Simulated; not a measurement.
# Sr2Ag2Sn2, a composed functional: a self-consistent calculation at fixed positions

Program: an electronic-structure code (development build), plane waves with its own PAW datasets. The cell is a known structure type with other elements put in, at an estimated volume. It was generated, and needn't be a real material.

## Input

Lengths are in Å, energies in eV and positions fractional. Keys for the starting density, mixing and convergence are left out.

```yaml
crystal:
  lattice:
    - [4.675271, 0.0, 0.0]
    - [-2.337635, 4.048904, 0.0]
    - [0.0, 0.0, 8.55877]
  atoms:
    - { symbol: Sr, position: [0.0, 0.0, 0.0] }
    - { symbol: Sr, position: [0.0, 0.0, 0.5] }
    - { symbol: Ag, position: [0.3333, 0.6667, 0.75] }
    - { symbol: Ag, position: [0.6666, 0.3333, 0.25] }
    - { symbol: Sn, position: [0.3333, 0.6667, 0.25] }
    - { symbol: Sn, position: [0.6666, 0.3333, 0.75] }
kpoints:
  mp_grid: { grid: [5, 5, 2], shift: [0.0, 0.0, 0.0] }
magnetization:
  spin_polarized: false
scf:
  occupations: { method: fermi_dirac }
  lower_state_search: "off"
hamiltonian:
  pseudopotentials: { kind: paw }
  xc: { exchange: { rpbe: 0.83, slater: 0.17 }, correlation: pbe }
basis:
  ecutwfc: 420
```

## Result

- Free energy: -34179.0954 eV per cell, -5696.5159 eV per atom (its zero depends on the PAW datasets)
- Energy extrapolated to zero smearing: -34179.0395 eV per cell
- Valence electrons: 86
- k-points at the start of the run: 18
- Spin: not polarised

Electrons near each atom are the smooth valence density's integral over a sphere (radii in Å: Sr 1.40, Ag 1.40, Sn 1.40). The spheres may overlap, only waves up to 11 Å⁻¹ are summed, and the values aren't ionic charges.

| Atom | Electrons |
|---|---|
| Sr 1 | 8.03 |
| Sr 2 | 8.03 |
| Ag 3 | 18.17 |
| Ag 4 | 18.17 |
| Sn 5 | 12.37 |
| Sn 6 | 12.37 |

Long-wave Fourier components of the smooth valence density, as its integral over the cell times exp(-iG·r), in electrons:

| h k l | d, Å | Re | Im |
|---|---|---|---|
| 0 0 2 | 4.279 | -38.7 | 0.00 |
| 0 1 0 | 4.049 | -12.8 | 0.00 |
| 1 0 0 | 4.049 | -12.8 | -0.01 |
| 1 -1 0 | 4.049 | -12.8 | -0.01 |
| 0 1 1 | 3.660 | -8.26 | 0.00 |
| 0 1 -1 | 3.660 | 8.26 | 0.00 |
| 1 0 1 | 3.660 | 8.26 | 0.00 |
| 1 0 -1 | 3.660 | -8.26 | 0.00 |
| 1 -1 1 | 3.660 | -8.26 | 0.00 |
| 1 -1 -1 | 3.660 | 8.26 | 0.00 |
| 0 1 2 | 2.941 | 29.4 | 0.00 |
| 0 1 -2 | 2.941 | 29.4 | 0.00 |
| 1 0 2 | 2.941 | 29.4 | 0.01 |
| 1 0 -2 | 2.941 | 29.4 | 0.01 |

This state isn't known to be the ground state.
